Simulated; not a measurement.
# Ge6Ta3, BLYP: a self-consistent calculation at fixed positions

Program: an electronic-structure code (development build), plane waves with its own PAW datasets. The cell is strained, with displaced atoms. It was generated, and needn't be a real material.

## Input

Lengths are in Å, energies in eV and positions fractional. Keys for the starting density, mixing and convergence are left out.

```yaml
crystal:
  lattice:
    - [2.532971, 4.415009, -0.067238]
    - [-2.461073, 4.373498, -0.046376]
    - [-0.028433, -0.0894, 6.816163]
  atoms:
    - { symbol: Ge, position: [0.16194, 0.17082, 0.511714] }
    - { symbol: Ge, position: [0.838983, 0.30449, 0.88893] }
    - { symbol: Ge, position: [0.656869, 0.177761, 0.213675] }
    - { symbol: Ge, position: [0.842775, 0.828082, 0.494031] }
    - { symbol: Ge, position: [0.190585, 0.652485, 0.816294] }
    - { symbol: Ge, position: [0.322115, 0.797804, 0.128867] }
    - { symbol: Ta, position: [0.518916, 0.519981, 0.476245] }
    - { symbol: Ta, position: [0.463324, 0.035788, 0.844681] }
    - { symbol: Ta, position: [0.035166, 0.490864, 0.16421] }
kpoints:
  mp_grid: { grid: [4, 4, 3], shift: [0.0, 0.5, 0.5] }
magnetization:
  spin_polarized: false
scf:
  occupations: { method: fermi_dirac }
  lower_state_search: "off"
hamiltonian:
  pseudopotentials: { kind: paw }
  xc: blyp
basis:
  ecutwfc: 420
```

## Result

- Free energy: -55696.9167 eV per cell, -6188.5463 eV per atom (its zero depends on the PAW datasets)
- Energy extrapolated to zero smearing: -55696.8627 eV per cell
- Valence electrons: 123
- k-points at the start of the run: 24
- Spin: not polarised

Electrons near each atom are the smooth valence density's integral over a sphere (radii in Å: Ge 1.40, Ta 1.40). The spheres may overlap, only waves up to 11 Å⁻¹ are summed, and the values aren't ionic charges.

| Atom | Electrons |
|---|---|
| Ge 1 | 13.14 |
| Ge 2 | 13.18 |
| Ge 3 | 13.49 |
| Ge 4 | 13.20 |
| Ge 5 | 13.27 |
| Ge 6 | 13.32 |
| Ta 7 | 11.35 |
| Ta 8 | 11.25 |
| Ta 9 | 11.34 |

Long-wave Fourier components of the smooth valence density, as its integral over the cell times exp(-iG·r), in electrons:

| h k l | d, Å | Re | Im |
|---|---|---|---|
| 0 0 1 | 6.814 | 2.10 | -3.38 |
| 1 1 0 | 4.393 | 7.13 | 1.94 |
| 1 0 0 | 4.372 | 2.15 | -4.97 |
| 0 1 0 | 4.311 | -0.43 | -2.18 |
| 1 1 -1 | 3.736 | 5.19 | -0.79 |
| 1 0 -1 | 3.713 | -8.79 | -9.05 |
| 0 1 -1 | 3.653 | -2.79 | -1.60 |
| 1 1 1 | 3.649 | 11.0 | -5.83 |
| 1 0 1 | 3.647 | 3.60 | 0.12 |
| 0 1 1 | 3.634 | -5.17 | -1.65 |
| 0 0 2 | 3.407 | 6.47 | 4.83 |
| 1 1 -2 | 2.727 | -3.73 | -17.2 |
| 1 0 -2 | 2.714 | 15.0 | 1.14 |
| 0 1 -2 | 2.681 | -3.83 | 5.05 |

This state isn't known to be the ground state.
